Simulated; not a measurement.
# Zr2B4, PBE: a self-consistent calculation at fixed positions

Program: an electronic-structure code (development build), plane waves with its own PAW datasets. The cell is a known structure type with other elements put in, at an estimated volume, with no exact symmetry. It was generated, and needn't be a real material.

## Input

Lengths are in Å, energies in eV and positions fractional. Keys for the starting density, mixing and convergence are left out.

```yaml
crystal:
  lattice:
    - [1.62091145, 2.73604185, -3.6402201]
    - [-1.67577461, 2.74368889, -0.01867199]
    - [1.66172684, 2.71154903, 3.63949797]
  atoms:
    - { symbol: Zr, position: [0.017719, 0.956442, 0.02709] }
    - { symbol: Zr, position: [0.516376, 0.960664, 0.516695] }
    - { symbol: B, position: [0.424067, 0.360994, 0.898691] }
    - { symbol: B, position: [0.902161, 0.356386, 0.409859] }
    - { symbol: B, position: [0.102769, 0.62164, 0.589785] }
    - { symbol: B, position: [0.61838, 0.63181, 0.086849] }
kpoints:
  mp_grid: { grid: [4, 6, 4], shift: [0.5, 0.5, 0.5] }
magnetization:
  spin_polarized: false
scf:
  occupations: { method: fermi_dirac, width: 0.0176 }
  lower_state_search: "off"
hamiltonian:
  pseudopotentials: { kind: paw }
  xc: pbe
basis:
  ecutwfc: 420
```

## Result

- Free energy: -8996.5937 eV per cell, -1499.4323 eV per atom (its zero depends on the PAW datasets)
- Energy extrapolated to zero smearing: -8996.5934 eV per cell
- Valence electrons: 36
- k-points at the start of the run: 48
- Spin: not polarised

Electrons near each atom are the smooth valence density's integral over a sphere (radii in Å: Zr 1.40, B 1.15). The spheres may overlap, only waves up to 11 Å⁻¹ are summed, and the values aren't ionic charges.

| Atom | Electrons |
|---|---|
| Zr 1 | 10.22 |
| Zr 2 | 10.24 |
| B 3 | 3.08 |
| B 4 | 3.15 |
| B 5 | 3.09 |
| B 6 | 3.15 |

Long-wave Fourier components of the smooth valence density, as its integral over the cell times exp(-iG·r), in electrons:

| h k l | d, Å | Re | Im |
|---|---|---|---|
| 0 0 1 | 4.472 | -0.15 | -0.40 |
| 1 0 0 | 4.446 | -0.03 | 0.35 |
| 1 0 -1 | 3.640 | 7.44 | 1.18 |
| 1 1 0 | 2.950 | -0.02 | 0.05 |
| 0 1 1 | 2.926 | 0.15 | -0.20 |
| 0 1 0 | 2.851 | 7.21 | 2.73 |
| 1 0 1 | 2.820 | 8.75 | -2.57 |
| 1 1 1 | 2.733 | 8.29 | 0.19 |
| 1 1 -1 | 2.259 | 9.57 | 2.14 |
| 0 0 2 | 2.236 | 8.59 | -2.02 |
| 1 0 -2 | 2.234 | 0.01 | 0.71 |
| 1 -1 -1 | 2.230 | 9.65 | -2.05 |
| 2 0 -1 | 2.224 | 0.01 | -0.14 |
| 2 0 0 | 2.223 | 8.34 | -1.76 |

This state isn't known to be the ground state.
